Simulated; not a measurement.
# WC, a composed functional: a self-consistent calculation at fixed positions

Program: an electronic-structure code (development build), plane waves with its own PAW datasets. The cell matches entry 2102244 of the Crystallography Open Database, at 1.024 times its volume per atom.

## Input

Lengths are in Å, energies in eV and positions fractional. Keys for the starting density, mixing and convergence are left out.

```yaml
crystal:
  lattice:
    - [2.92403835, 0.0, 0.0]
    - [-1.46201917, 2.53229484, 0.0]
    - [0.0, 0.0, 2.85195811]
  atoms:
    - { symbol: W, position: [0.0, 0.0, 0.0] }
    - { symbol: C, position: [0.66667, 0.33333, 0.5] }
kpoints:
  mp_grid: { grid: [7, 7, 6], shift: [0.0, 0.0, 0.0] }
magnetization:
  spin_polarized: false
scf:
  occupations: { method: tetrahedron }
  lower_state_search: "off"
hamiltonian:
  pseudopotentials: { kind: paw }
  xc: { exchange: r2scan, correlation: pbe }
basis:
  ecutwfc: 500
```

## Result

- Free energy: -10647.4507 eV per cell, -5323.7254 eV per atom (its zero depends on the PAW datasets)
- Valence electrons: 18
- k-points at the start of the run: 32
- Spin: not polarised

Electrons near each atom are the smooth valence density's integral over a sphere (radii in Å: W 1.40, C 1.06). The spheres may overlap, only waves up to 11 Å⁻¹ are summed, and the values aren't ionic charges.

| Atom | Electrons |
|---|---|
| W 1 | 12.88 |
| C 2 | 4.11 |

Long-wave Fourier components of the smooth valence density, as its integral over the cell times exp(-iG·r), in electrons:

| h k l | d, Å | Re | Im |
|---|---|---|---|
| 0 0 1 | 2.852 | 4.62 | 0.00 |
| 1 0 0 | 2.532 | 4.88 | 1.64 |
| 0 1 0 | 2.532 | 4.88 | -1.64 |
| 1 -1 0 | 2.532 | 4.88 | -1.64 |
| 0 1 1 | 1.894 | 3.97 | 0.94 |
| 0 1 -1 | 1.894 | 3.97 | 0.94 |
| 1 0 1 | 1.894 | 3.97 | -0.94 |
| 1 0 -1 | 1.894 | 3.97 | -0.94 |
| 1 -1 1 | 1.894 | 3.97 | 0.94 |
| 1 -1 -1 | 1.894 | 3.97 | 0.94 |
| 1 1 0 | 1.462 | 2.10 | 0.00 |
| 2 -1 0 | 1.462 | 2.10 | 0.00 |
| 1 -2 0 | 1.462 | 2.10 | 0.00 |
| 0 0 2 | 1.426 | 1.89 | 0.00 |

This state isn't known to be the ground state.
